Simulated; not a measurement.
# NBa2H, PBE: a self-consistent calculation at fixed positions

Program: an electronic-structure code (development build), plane waves with its own PAW datasets. The cell matches entry 4030485 of the Crystallography Open Database, at 1.019 times its volume per atom.

## Input

Lengths are in Å, energies in eV and positions fractional. Keys for the starting density, mixing and convergence are left out.

```yaml
crystal:
  lattice:
    - [4.051549, 0.0, 0.0]
    - [-2.025774, 3.508746, 0.0]
    - [0.0, -2.339161, 6.874349]
  atoms:
    - { symbol: "N", position: [0.5, 0.0, 0.5] }
    - { symbol: Ba, position: [0.24004, 0.48008, 0.72012] }
    - { symbol: Ba, position: [0.75996, 0.51992, 0.27988] }
    - { symbol: H, position: [0.0, 0.0, 0.0] }
kpoints:
  mp_grid: { grid: [5, 5, 3], shift: [0.0, 0.5, 0.5] }
magnetization:
  spin_polarized: false
scf:
  occupations: { method: fermi_dirac, width: 0.0491 }
  lower_state_search: "off"
hamiltonian:
  pseudopotentials: { kind: paw }
  xc: pbe
basis:
  ecutwfc: 420
```

## Result

- Free energy: -12300.9872 eV per cell, -3075.2468 eV per atom (its zero depends on the PAW datasets)
- Energy extrapolated to zero smearing: -12300.9872 eV per cell
- Valence electrons: 26
- k-points at the start of the run: 24
- Spin: not polarised

Electrons near each atom are the smooth valence density's integral over a sphere (radii in Å: N 1.02, Ba 1.40, H 0.66). The spheres may overlap, only waves up to 11 Å⁻¹ are summed, and the values aren't ionic charges.

| Atom | Electrons |
|---|---|
| N 1 | 4.63 |
| Ba 2 | 7.42 |
| Ba 3 | 7.42 |
| H 4 | 0.60 |

Long-wave Fourier components of the smooth valence density, as its integral over the cell times exp(-iG·r), in electrons:

| h k l | d, Å | Re | Im |
|---|---|---|---|
| 0 0 1 | 6.874 | -6.89 | 0.00 |
| 1 -1 0 | 3.459 | -2.56 | 0.00 |
| 1 0 0 | 3.459 | -2.56 | 0.00 |
| 0 1 -1 | 3.459 | -2.56 | 0.00 |
| 0 0 2 | 3.437 | -3.17 | 0.00 |
| 1 -1 1 | 3.322 | -3.39 | 0.00 |
| 1 0 -1 | 3.322 | -3.39 | 0.00 |
| 0 1 0 | 3.322 | -3.39 | 0.00 |
| 0 1 -2 | 2.901 | 10.6 | 0.00 |
| 1 0 1 | 2.901 | 10.6 | 0.00 |
| 1 -1 -1 | 2.901 | 10.6 | 0.00 |
| 1 0 -2 | 2.672 | -0.77 | 0.00 |
| 1 -1 2 | 2.672 | -0.77 | 0.00 |
| 0 1 1 | 2.672 | -0.77 | 0.00 |

This state isn't known to be the ground state.
